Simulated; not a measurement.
# Na5SCoO2, a composed functional: a self-consistent calculation at fixed positions

Program: an electronic-structure code (development build), plane waves with its own PAW datasets. The cell is a slab in vacuum. It was generated, and needn't be a real material.

## Input

Lengths are in Å, energies in eV and positions fractional. Keys for the starting density, mixing and convergence are left out.

```yaml
crystal:
  lattice:
    - [4.65268, 0.0, 0.0]
    - [-0.001349, 4.475067, 0.0]
    - [0.0, 0.0, 23.23551995]
  atoms:
    - { symbol: Na, position: [0.988325, 0.969961, 0.45927492] }
    - { symbol: S, position: [0.493728, 0.471171, 0.45939996] }
    - { symbol: Na, position: [0.980543, 0.501476, 0.37669071] }
    - { symbol: Na, position: [0.514711, 0.993929, 0.38211343] }
    - { symbol: Na, position: [0.964205, 0.50534, 0.54213265] }
    - { symbol: Na, position: [0.486588, 0.00076, 0.54693798] }
    - { symbol: Co, position: [0.958091, 0.02094, 0.63418077] }
    - { symbol: O, position: [0.006388, 0.00657, 0.36581923] }
    - { symbol: O, position: [0.966203, 0.996712, 0.55821324] }
kpoints:
  mp_grid: { grid: [4, 4, 1], shift: [0.0, 0.0, 0.0] }
magnetization:
  spin_polarized: false
scf:
  occupations: { method: gaussian, width: 0.0445 }
  lower_state_search: "off"
hamiltonian:
  pseudopotentials: { kind: paw }
  xc:
    exchange: { pbe: { weight: 1.0, kappa: 0.969, mu: 0.2628 } }
    correlation: { pbe: { weight: 1.0, beta: 0.0611 } }
efield:
  axis: 3
  dipole_correction: true
  amplitude: 0.001
basis:
  ecutwfc: 420
```

## Result

- Free energy: -14667.3264 eV per cell, -1629.7029 eV per atom (its zero depends on the PAW datasets)
- Energy extrapolated to zero smearing: -14667.2997 eV per cell
- Valence electrons: 80
- k-points at the start of the run: 10
- Spin: not polarised

Electrons near each atom are the smooth valence density's integral over a sphere (radii in Å: Na 1.40, S 1.32, Co 1.39, O 0.95). The spheres may overlap, only waves up to 11 Å⁻¹ are summed, and the values aren't ionic charges.

| Atom | Electrons |
|---|---|
| Na 1 | 8.44 |
| S 2 | 5.28 |
| Na 3 | 8.41 |
| Na 4 | 8.36 |
| Na 5 | 8.41 |
| Na 6 | 8.36 |
| Co 7 | 16.51 |
| O 8 | 5.54 |
| O 9 | 5.66 |

Long-wave Fourier components of the smooth valence density, as its integral over the cell times exp(-iG·r), in electrons:

| h k l | d, Å | Re | Im |
|---|---|---|---|
| 0 0 1 | 23.235 | -65.3 | -0.85 |
| 0 0 2 | 11.618 | 30.2 | 0.74 |
| 0 0 3 | 7.745 | 5.03 | 1.13 |
| 0 0 4 | 5.809 | -22.3 | -4.91 |
| 1 0 0 | 4.653 | 28.2 | 7.82 |
| 0 0 5 | 4.647 | 17.3 | 9.69 |
| 1 0 1 | 4.562 | -23.3 | 0.84 |
| 1 0 -1 | 4.562 | -18.4 | -12.9 |
| 0 1 0 | 4.475 | 28.6 | -0.82 |
| 0 1 1 | 4.394 | -20.0 | 8.20 |
| 0 1 -1 | 4.394 | -23.0 | -7.72 |
| 1 0 2 | 4.319 | 7.50 | -7.90 |
| 1 0 -2 | 4.319 | 0.67 | 11.6 |
| 0 1 2 | 4.176 | 2.70 | -9.86 |

This state isn't known to be the ground state.
